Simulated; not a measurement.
# F6P2K2, BLYP: a self-consistent calculation at fixed positions

Program: an electronic-structure code (development build), plane waves with its own PAW datasets. The cell is a slab in vacuum. It was generated, and needn't be a real material.

## Input

Lengths are in Å, energies in eV and positions fractional. Keys for the starting density, mixing and convergence are left out.

```yaml
crystal:
  lattice:
    - [6.061948, 0.0, 0.0]
    - [-0.435023, -6.083481, 0.0]
    - [0.0, 0.0, 19.29164601]
  atoms:
    - { symbol: F, position: [0.855322, 0.359747, 0.54688414] }
    - { symbol: F, position: [0.324182, 0.866066, 0.55308299] }
    - { symbol: P, position: [0.601607, 0.106802, 0.54769172] }
    - { symbol: P, position: [0.126081, 0.589138, 0.55865912] }
    - { symbol: K, position: [0.119503, 0.122664, 0.44453211] }
    - { symbol: K, position: [0.598269, 0.628082, 0.44060522] }
    - { symbol: F, position: [0.138222, 0.593707, 0.44079324] }
    - { symbol: F, position: [0.808172, 0.785985, 0.55472214] }
    - { symbol: F, position: [0.609448, 0.118084, 0.46037719] }
    - { symbol: F, position: [0.316391, 0.378991, 0.55939478] }
kpoints:
  mp_grid: { grid: [3, 3, 1], shift: [0.0, 0.0, 0.0] }
magnetization:
  spin_polarized: false
scf:
  occupations: { method: gaussian, width: 0.0709 }
  lower_state_search: "off"
hamiltonian:
  pseudopotentials: { kind: paw }
  xc: blyp
efield:
  axis: 3
  dipole_correction: true
basis:
  ecutwfc: 420
```

## Result

- Free energy: -9471.3867 eV per cell, -947.1387 eV per atom (its zero depends on the PAW datasets)
- Energy extrapolated to zero smearing: -9471.3720 eV per cell
- Valence electrons: 70
- k-points at the start of the run: 5
- Spin: not polarised

Electrons near each atom are the smooth valence density's integral over a sphere (radii in Å: F 0.96, P 1.39, K 1.40). The spheres may overlap, only waves up to 11 Å⁻¹ are summed, and the values aren't ionic charges.

| Atom | Electrons |
|---|---|
| F 1 | 6.66 |
| F 2 | 6.66 |
| P 3 | 4.70 |
| P 4 | 4.43 |
| K 5 | 7.78 |
| K 6 | 7.80 |
| F 7 | 6.62 |
| F 8 | 6.60 |
| F 9 | 6.75 |
| F 10 | 6.69 |

Long-wave Fourier components of the smooth valence density, as its integral over the cell times exp(-iG·r), in electrons:

| h k l | d, Å | Re | Im |
|---|---|---|---|
| 0 0 1 | 19.292 | -65.2 | 2.06 |
| 0 0 2 | 9.646 | 51.9 | -3.88 |
| 0 0 3 | 6.431 | -33.2 | 5.08 |
| 0 1 0 | 6.083 | -3.99 | 1.06 |
| 1 0 0 | 6.046 | -0.81 | -2.62 |
| 0 1 1 | 5.802 | 3.15 | -1.03 |
| 0 1 -1 | 5.802 | 3.65 | -0.38 |
| 1 0 1 | 5.770 | 0.61 | 2.21 |
| 1 0 -1 | 5.770 | 1.15 | 2.01 |
| 0 1 2 | 5.146 | -1.27 | 0.41 |
| 0 1 -2 | 5.146 | -2.38 | -0.91 |
| 1 0 2 | 5.123 | -0.50 | -0.97 |
| 1 0 -2 | 5.123 | -1.61 | -0.50 |
| 0 0 4 | 4.823 | 12.8 | -5.45 |

This state isn't known to be the ground state.
